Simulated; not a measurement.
# Rh5Sr2B4, r2SCAN: a self-consistent calculation at fixed positions

Program: an electronic-structure code (development build), plane waves with its own PAW datasets. The cell is a slab in vacuum. It was generated, and needn't be a real material.

## Input

Lengths are in Å, energies in eV and positions fractional. Keys for the starting density, mixing and convergence are left out.

```yaml
crystal:
  lattice:
    - [5.630857, 0.0, 0.0]
    - [-2.802271, 5.912575, 0.0]
    - [0.0, 0.0, 12.174508]
  atoms:
    - { symbol: Rh, position: [0.784479, 0.512252, 0.387777] }
    - { symbol: Rh, position: [0.272573, 0.492096, 0.385568] }
    - { symbol: Rh, position: [0.542904, 0.002238, 0.377753] }
    - { symbol: Rh, position: [0.026258, 0.001809, 0.383943] }
    - { symbol: Rh, position: [0.287312, 0.984185, 0.171625] }
    - { symbol: Sr, position: [0.954172, 0.29718, 0.168578] }
    - { symbol: Sr, position: [0.65268, 0.701029, 0.18033] }
    - { symbol: B, position: [0.419636, 0.254984, 0.040024] }
    - { symbol: B, position: [0.441566, 0.253794, 0.305216] }
    - { symbol: B, position: [0.147992, 0.7148, 0.310359] }
    - { symbol: B, position: [0.146469, 0.742873, 0.041235] }
kpoints:
  mp_grid: { grid: [4, 3, 1], shift: [0.5, 0.0, 0.0] }
magnetization:
  spin_polarized: false
scf:
  occupations: { method: fermi_dirac }
  lower_state_search: "off"
hamiltonian:
  pseudopotentials: { kind: paw }
  xc: r2scan
basis:
  ecutwfc: 500
```

## Result

- Free energy: -39804.7572 eV per cell, -3618.6143 eV per atom (its zero depends on the PAW datasets)
- Energy extrapolated to zero smearing: -39804.6159 eV per cell
- Valence electrons: 117
- k-points at the start of the run: 6
- Spin: not polarised

Electrons near each atom are the smooth valence density's integral over a sphere (radii in Å: Rh 1.40, Sr 1.40, B 1.15). The spheres may overlap, only waves up to 11 Å⁻¹ are summed, and the values aren't ionic charges.

| Atom | Electrons |
|---|---|
| Rh 1 | 16.22 |
| Rh 2 | 16.19 |
| Rh 3 | 16.11 |
| Rh 4 | 16.02 |
| Rh 5 | 16.33 |
| Sr 6 | 8.02 |
| Sr 7 | 8.05 |
| B 8 | 2.12 |
| B 9 | 2.68 |
| B 10 | 2.77 |
| B 11 | 2.21 |

Long-wave Fourier components of the smooth valence density, as its integral over the cell times exp(-iG·r), in electrons:

| h k l | d, Å | Re | Im |
|---|---|---|---|
| 0 0 1 | 12.175 | -29.3 | -81.9 |
| 0 0 2 | 6.087 | -10.6 | 35.6 |
| 0 1 0 | 5.913 | 9.38 | 1.47 |
| 0 1 1 | 5.319 | 6.88 | -8.99 |
| 0 1 -1 | 5.319 | 4.01 | 9.27 |
| 1 0 0 | 5.088 | -0.53 | -10.3 |
| 1 -1 0 | 5.080 | -2.69 | -10.3 |
| 1 0 1 | 4.695 | -9.13 | -4.73 |
| 1 0 -1 | 4.695 | 5.62 | -6.76 |
| 1 -1 1 | 4.688 | -9.59 | -2.93 |
| 1 -1 -1 | 4.688 | 4.60 | -7.57 |
| 0 1 2 | 4.241 | -6.40 | -9.51 |
| 0 1 -2 | 4.241 | -7.43 | 6.96 |
| 0 0 3 | 4.058 | 11.6 | -39.8 |

This state isn't known to be the ground state.
